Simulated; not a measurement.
# Rh4H2Cs2, a composed functional: a self-consistent calculation at fixed positions

Program: an electronic-structure code (development build), plane waves with its own PAW datasets. The cell is a known structure type with other elements put in, at an estimated volume. It was generated, and needn't be a real material.

## Input

Lengths are in Å, energies in eV and positions fractional. Keys for the starting density, mixing and convergence are left out.

```yaml
crystal:
  lattice:
    - [0.0, 4.157755, 4.157755]
    - [4.157755, 0.0, 4.157755]
    - [4.157755, 4.157755, 0.0]
  atoms:
    - { symbol: Rh, position: [0.125, 0.125, 0.125] }
    - { symbol: Rh, position: [0.625, 0.125, 0.125] }
    - { symbol: Rh, position: [0.125, 0.125, 0.625] }
    - { symbol: Rh, position: [0.125, 0.625, 0.125] }
    - { symbol: H, position: [0.0, 0.0, 0.0] }
    - { symbol: H, position: [0.25, 0.25, 0.25] }
    - { symbol: Cs, position: [0.5, 0.5, 0.5] }
    - { symbol: Cs, position: [0.75, 0.75, 0.75] }
kpoints:
  mp_grid: { grid: [4, 4, 4], shift: [0.0, 0.0, 0.0] }
magnetization:
  spin_polarized: false
scf:
  occupations: { method: methfessel_paxton, width: 0.0571 }
  lower_state_search: "off"
hamiltonian:
  pseudopotentials: { kind: paw }
  xc: { exchange: r2scan, correlation: pbesol }
basis:
  ecutwfc: 500
```

## Result

- Free energy: -37113.7057 eV per cell, -4639.2132 eV per atom (its zero depends on the PAW datasets)
- Energy extrapolated to zero smearing: -37113.7054 eV per cell
- Valence electrons: 88
- k-points at the start of the run: 8
- Spin: not polarised

Electrons near each atom are the smooth valence density's integral over a sphere (radii in Å: Rh 1.40, H 0.66, Cs 1.40). The spheres may overlap, only waves up to 11 Å⁻¹ are summed, and the values aren't ionic charges.

| Atom | Electrons |
|---|---|
| Rh 1 | 16.19 |
| Rh 2 | 16.19 |
| Rh 3 | 16.19 |
| Rh 4 | 16.19 |
| H 5 | 0.80 |
| H 6 | 0.80 |
| Cs 7 | 6.76 |
| Cs 8 | 6.76 |

Long-wave Fourier components of the smooth valence density, as its integral over the cell times exp(-iG·r), in electrons:

| h k l | d, Å | Re | Im |
|---|---|---|---|
| 0 0 1 | 4.801 | 15.1 | -15.1 |
| 0 1 0 | 4.801 | 15.1 | -15.1 |
| 1 0 0 | 4.801 | 15.1 | -15.1 |
| 1 1 1 | 4.801 | 15.1 | 15.1 |
| 0 1 -1 | 2.940 | 6.77 | 0.00 |
| 1 0 -1 | 2.940 | 6.77 | 0.00 |
| 1 1 2 | 2.940 | 6.77 | 0.00 |
| 1 2 1 | 2.940 | 6.77 | 0.00 |
| 1 -1 0 | 2.940 | 6.77 | 0.00 |
| 2 1 1 | 2.940 | 6.77 | 0.00 |
| 0 1 2 | 2.507 | -14.1 | -14.1 |
| 0 2 1 | 2.507 | -14.1 | -14.1 |
| 1 0 2 | 2.507 | -14.1 | -14.1 |
| 1 1 -1 | 2.507 | -14.1 | 14.1 |

This state isn't known to be the ground state.
